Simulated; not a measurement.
# Ru2Sc2, a composed functional: a self-consistent calculation at fixed positions

Program: an electronic-structure code (development build), plane waves with its own PAW datasets. The cell is a crystal's, with a point defect. It was generated, and needn't be a real material.

## Input

Lengths are in Å, energies in eV and positions fractional. Keys for the starting density, mixing and convergence are left out.

```yaml
crystal:
  lattice:
    - [6.748939, -0.078796, 0.207859]
    - [-0.039398, 3.27667, 0.093083]
    - [0.10393, 0.093083, 3.152879]
  atoms:
    - { symbol: Ru, position: [0.256448, 0.503856, 0.537987] }
    - { symbol: Sc, position: [0.754716, 0.498541, 0.485447] }
    - { symbol: Sc, position: [0.989569, 0.015934, 0.007695] }
    - { symbol: Ru, position: [0.485945, 0.003924, 0.015609] }
kpoints:
  mp_grid: { grid: [3, 6, 6], shift: [0.0, 0.5, 0.5] }
magnetization:
  spin_polarized: false
scf:
  occupations: { method: fermi_dirac }
  lower_state_search: "off"
hamiltonian:
  pseudopotentials: { kind: paw }
  xc: { exchange: b88, correlation: none }
basis:
  ecutwfc: 420
```

## Result

- Free energy: -15895.8693 eV per cell, -3973.9673 eV per atom (its zero depends on the PAW datasets)
- Energy extrapolated to zero smearing: -15895.7551 eV per cell
- Valence electrons: 54
- k-points at the start of the run: 54
- Spin: not polarised

Electrons near each atom are the smooth valence density's integral over a sphere (radii in Å: Ru 1.40, Sc 1.40). The spheres may overlap, only waves up to 11 Å⁻¹ are summed, and the values aren't ionic charges.

| Atom | Electrons |
|---|---|
| Ru 1 | 15.01 |
| Sc 2 | 9.87 |
| Sc 3 | 9.89 |
| Ru 4 | 15.00 |

Long-wave Fourier components of the smooth valence density, as its integral over the cell times exp(-iG·r), in electrons:

| h k l | d, Å | Re | Im |
|---|---|---|---|
| 1 0 0 | 6.737 | -4.96 | -5.32 |
| 2 0 0 | 3.368 | -0.17 | 3.89 |
| 0 1 0 | 3.272 | -0.03 | -0.77 |
| 0 0 1 | 3.144 | 0.26 | 0.52 |
| 1 -1 0 | 2.974 | -3.39 | 3.25 |
| 1 0 1 | 2.923 | -0.24 | 3.09 |
| 1 1 0 | 2.913 | -2.72 | 2.39 |
| 1 0 -1 | 2.781 | -5.40 | 1.89 |
| 2 -1 0 | 2.379 | 24.7 | 1.88 |
| 2 0 1 | 2.377 | 24.6 | -1.16 |
| 0 1 1 | 2.337 | 24.0 | -3.02 |
| 2 1 0 | 2.316 | 24.0 | 0.24 |
| 3 0 0 | 2.246 | -1.40 | 1.07 |
| 1 1 1 | 2.228 | -4.48 | -1.97 |

This state isn't known to be the ground state.
